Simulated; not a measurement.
# Tl12As4S12, r2SCAN: a self-consistent calculation at fixed positions

Program: an electronic-structure code (development build), plane waves with its own PAW datasets. The cell is disordered. It was generated, and needn't be a real material.

## Input

Lengths are in Å, energies in eV and positions fractional. Keys for the starting density, mixing and convergence are left out.

```yaml
crystal:
  lattice:
    - [9.299286, 0.197516, 0.242899]
    - [0.914854, 8.920556, -1.419047]
    - [-0.542402, 0.7949, 9.146885]
  atoms:
    - { symbol: Tl, position: [0.299753, 0.923681, 0.394803] }
    - { symbol: Tl, position: [0.494567, 0.103248, 0.208139] }
    - { symbol: Tl, position: [0.499992, 0.368079, 0.000738] }
    - { symbol: Tl, position: [0.745608, 0.121747, 0.464656] }
    - { symbol: Tl, position: [0.979103, 0.943774, 0.68416] }
    - { symbol: Tl, position: [0.813034, 0.656754, 0.223483] }
    - { symbol: Tl, position: [0.244412, 0.47838, 0.781048] }
    - { symbol: Tl, position: [0.330701, 0.367245, 0.438542] }
    - { symbol: Tl, position: [0.987785, 0.708564, 0.931108] }
    - { symbol: Tl, position: [7.8e-05, 0.605297, 0.537291] }
    - { symbol: Tl, position: [0.368569, 0.720497, 0.040188] }
    - { symbol: Tl, position: [0.425676, 0.029738, 0.802976] }
    - { symbol: As, position: [0.79566, 0.4563, 0.934028] }
    - { symbol: As, position: [0.723802, 0.160899, 0.810773] }
    - { symbol: As, position: [0.162341, 0.186572, 0.631732] }
    - { symbol: As, position: [0.651208, 0.760504, 0.881611] }
    - { symbol: S, position: [0.942078, 0.203941, 0.054327] }
    - { symbol: S, position: [0.190347, 0.633229, 0.28275] }
    - { symbol: S, position: [0.279309, 0.767867, 0.663953] }
    - { symbol: S, position: [0.119409, 0.954374, 0.105883] }
    - { symbol: S, position: [0.881406, 0.348002, 0.654247] }
    - { symbol: S, position: [0.667396, 0.567103, 0.574807] }
    - { symbol: S, position: [0.619427, 0.832627, 0.446759] }
    - { symbol: S, position: [0.50066, 0.590918, 0.31722] }
    - { symbol: S, position: [0.716099, 0.357974, 0.252255] }
    - { symbol: S, position: [0.986265, 0.892601, 0.353709] }
    - { symbol: S, position: [0.040175, 0.388504, 0.273396] }
    - { symbol: S, position: [0.77803, 0.974626, 0.07341] }
kpoints:
  mp_grid: { grid: [2, 2, 2], shift: [0.5, 0.5, 0.0] }
magnetization:
  spin_polarized: false
scf:
  occupations: { method: fermi_dirac }
  lower_state_search: "off"
hamiltonian:
  pseudopotentials: { kind: paw }
  xc: r2scan
total_charge: 1
basis:
  ecutwfc: 500
```

## Result

- Free energy: -167828.6136 eV per cell, -5993.8791 eV per atom (its zero depends on the PAW datasets)
- Energy extrapolated to zero smearing: -167828.3330 eV per cell
- Valence electrons: 287
- k-points at the start of the run: 4
- Spin: not polarised

Electrons near each atom are the smooth valence density's integral over a sphere (radii in Å: Tl 1.40, As 1.40, S 1.32). The spheres may overlap, only waves up to 11 Å⁻¹ are summed, and the values aren't ionic charges.

| Atom | Electrons |
|---|---|
| Tl 1 | 11.16 |
| Tl 2 | 11.18 |
| Tl 3 | 11.21 |
| Tl 4 | 11.16 |
| Tl 5 | 11.18 |
| Tl 6 | 11.18 |
| Tl 7 | 11.20 |
| Tl 8 | 11.17 |
| Tl 9 | 11.20 |
| Tl 10 | 11.19 |
| Tl 11 | 11.18 |
| Tl 12 | 11.14 |
| As 13 | 13.61 |
| As 14 | 13.61 |
| As 15 | 13.69 |
| As 16 | 13.58 |
| S 17 | 4.87 |
| S 18 | 5.02 |
| S 19 | 5.08 |
| S 20 | 4.98 |
| S 21 | 5.00 |
| S 22 | 4.90 |
| S 23 | 5.00 |
| S 24 | 4.95 |
| S 25 | 4.99 |
| S 26 | 5.03 |
| S 27 | 4.97 |
| S 28 | 4.99 |

Long-wave Fourier components of the smooth valence density, as its integral over the cell times exp(-iG·r), in electrons:

| h k l | d, Å | Re | Im |
|---|---|---|---|
| 1 0 0 | 9.238 | 1.76 | 14.0 |
| 0 0 1 | 9.168 | 6.92 | 16.5 |
| 0 1 0 | 8.992 | -1.41 | 6.38 |
| 1 1 0 | 6.851 | -2.88 | 8.62 |
| 0 1 -1 | 6.669 | -22.8 | 6.99 |
| 1 0 -1 | 6.581 | -16.8 | 13.8 |
| 1 0 1 | 6.436 | -20.4 | 40.3 |
| 0 1 1 | 6.196 | -2.26 | 17.5 |
| 1 -1 0 | 6.101 | -12.9 | -13.4 |
| 1 1 -1 | 5.689 | 7.95 | -1.98 |
| 1 1 1 | 5.307 | 8.52 | -4.48 |
| 1 -1 1 | 5.163 | -21.4 | -6.58 |
| 1 -1 -1 | 4.999 | 5.60 | -12.3 |
| 2 0 0 | 4.619 | -19.0 | 13.1 |

This state isn't known to be the ground state.
